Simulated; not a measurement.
# O6Co2Ba2, ωPBEh: a self-consistent calculation at fixed positions

Program: an electronic-structure code (development build), plane waves with its own PAW datasets. The cell is strained, with displaced atoms. It was generated, and needn't be a real material.

## Input

Lengths are in Å, energies in eV and positions fractional. Keys for the starting density, mixing and convergence are left out.

```yaml
crystal:
  lattice:
    - [2.775489, 4.99518, -0.190127]
    - [-2.852407, 5.039588, -0.092342]
    - [-0.082316, -0.137285, 4.695263]
  atoms:
    - { symbol: O, position: [0.299529, 0.850757, 0.538102] }
    - { symbol: O, position: [0.878598, 0.840204, 0.545529] }
    - { symbol: O, position: [0.831629, 0.297412, 0.531117] }
    - { symbol: Co, position: [0.023476, 0.981544, 0.25266] }
    - { symbol: Co, position: [0.995966, 0.995304, 0.740397] }
    - { symbol: Ba, position: [0.336007, 0.305123, 0.503409] }
    - { symbol: Ba, position: [0.677056, 0.681566, 0.963451] }
    - { symbol: O, position: [0.683337, 0.155229, 0.984568] }
    - { symbol: O, position: [0.116296, 0.17632, 0.030281] }
    - { symbol: O, position: [0.150981, 0.664057, 0.022244] }
kpoints:
  mp_grid: { grid: [2, 2, 2], shift: [0, 0, 0] }
magnetization:
  spin_polarized: false
scf:
  occupations: { method: gaussian, width: 0.1741 }
hamiltonian:
  pseudopotentials: { kind: paw }
  xc: wpbeh
basis:
  ecutwfc: 420
```

## Result

The hybrid ran on the mesh above. Its free energy and density were then corrected to a 4×4×4 mesh, by adding the change that a PBE run showed between the two meshes.

- Free energy: -25554.5844 eV per cell, -2555.4584 eV per atom (its zero depends on the PAW datasets)
- Valence electrons: 90
- k-points at the start of the run: 8
- Spin: not polarised

Electrons near each atom are the smooth valence density's integral over a sphere (radii in Å: O 0.95, Co 1.39, Ba 1.40). The spheres may overlap, only waves up to 11 Å⁻¹ are summed, and the values aren't ionic charges.

| Atom | Electrons |
|---|---|
| O 1 | 5.74 |
| O 2 | 5.80 |
| O 3 | 5.64 |
| Co 4 | 17.79 |
| Co 5 | 18.94 |
| Ba 6 | 7.35 |
| Ba 7 | 7.36 |
| O 8 | 5.63 |
| O 9 | 5.68 |
| O 10 | 5.61 |

Long-wave Fourier components of the smooth valence density, as its integral over the cell times exp(-iG·r), in electrons:

| h k l | d, Å | Re | Im |
|---|---|---|---|
| 1 1 0 | 5.011 | 31.1 | 1.73 |
| 0 1 0 | 4.941 | 31.9 | 0.94 |
| 1 0 0 | 4.870 | 33.2 | -1.37 |
| 0 0 1 | 4.687 | -0.80 | 4.07 |
| 1 1 -1 | 3.526 | -2.09 | -0.61 |
| 1 0 -1 | 3.481 | 4.91 | 2.72 |
| 0 1 1 | 3.405 | -3.52 | 1.32 |
| 0 1 -1 | 3.396 | -2.09 | -0.56 |
| 1 1 1 | 3.328 | -3.66 | 0.80 |
| 1 0 1 | 3.282 | -5.75 | 0.96 |
| 1 2 0 | 2.894 | 22.3 | 0.65 |
| 2 1 0 | 2.851 | 22.6 | -0.10 |
| 1 -1 0 | 2.812 | 20.7 | -3.15 |
| 2 1 -1 | 2.512 | 2.38 | -2.80 |

This state isn't known to be the ground state.
